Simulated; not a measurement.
# B2Ni4, a composed functional: a self-consistent calculation at fixed positions

Program: an electronic-structure code (development build), plane waves with its own PAW datasets. The cell is a known structure type with other elements put in, then strained and with its atoms displaced. It was generated, and needn't be a real material.

## Input

Lengths are in Å, energies in eV and positions fractional. Keys for the starting density, mixing and convergence are left out.

```yaml
crystal:
  lattice:
    - [1.790352, 3.068719, -0.015494]
    - [-1.817615, 3.084459, -0.049328]
    - [0.043642, -0.048274, 4.621847]
  atoms:
    - { symbol: B, position: [0.336389, 0.326729, 0.749484] }
    - { symbol: B, position: [0.668847, 0.67539, 0.248097] }
    - { symbol: Ni, position: [0.998445, 0.012923, 0.010496] }
    - { symbol: Ni, position: [0.001666, 0.002084, 0.504808] }
    - { symbol: Ni, position: [0.342141, 0.359515, 0.245422] }
    - { symbol: Ni, position: [0.652452, 0.683035, 0.75484] }
kpoints:
  mp_grid: { grid: [6, 6, 4], shift: [0.0, 0.5, 0.0] }
magnetization:
  spin_polarized: false
scf:
  occupations: { method: fermi_dirac }
  lower_state_search: "off"
hamiltonian:
  pseudopotentials: { kind: paw }
  xc:
    exchange: { pbe: { weight: 1.0, kappa: 0.609, mu: 0.2448 } }
    correlation: lda
basis:
  ecutwfc: 420
```

## Result

- Free energy: -23824.5558 eV per cell, -3970.7593 eV per atom (its zero depends on the PAW datasets)
- Energy extrapolated to zero smearing: -23824.5138 eV per cell
- Valence electrons: 78
- k-points at the start of the run: 72
- Spin: not polarised

Electrons near each atom are the smooth valence density's integral over a sphere (radii in Å: B 1.15, Ni 1.38). The spheres may overlap, only waves up to 11 Å⁻¹ are summed, and the values aren't ionic charges.

| Atom | Electrons |
|---|---|
| B 1 | 2.94 |
| B 2 | 2.96 |
| Ni 3 | 18.43 |
| Ni 4 | 18.37 |
| Ni 5 | 18.58 |
| Ni 6 | 18.54 |

Long-wave Fourier components of the smooth valence density, as the integral over the cell of the density times exp(-iG·r), in electrons:

| h k l | d, Å | Re | Im |
|---|---|---|---|
| 0 0 1 | 4.620 | 0.93 | -0.57 |
| 0 1 0 | 3.123 | 11.9 | 0.66 |
| 1 0 0 | 3.100 | 10.7 | -0.25 |
| 1 1 0 | 3.076 | 14.9 | 0.04 |
| 0 1 -1 | 2.620 | 19.1 | -3.22 |
| 1 1 -1 | 2.586 | -21.4 | 2.51 |
| 1 0 1 | 2.581 | -19.5 | -0.56 |
| 1 0 -1 | 2.568 | 18.5 | 1.12 |
| 0 1 1 | 2.556 | -19.8 | 1.64 |
| 1 1 1 | 2.536 | 20.5 | -3.67 |
| 0 0 2 | 2.310 | -1.75 | -2.25 |
| 0 1 -2 | 1.882 | 31.6 | -0.54 |
| 1 1 -2 | 1.866 | 27.1 | 0.15 |
| 1 0 2 | 1.857 | 30.0 | -1.75 |

This state isn't known to be the ground state. Spin polarisation was switched off, and a magnetic state may lie much lower.
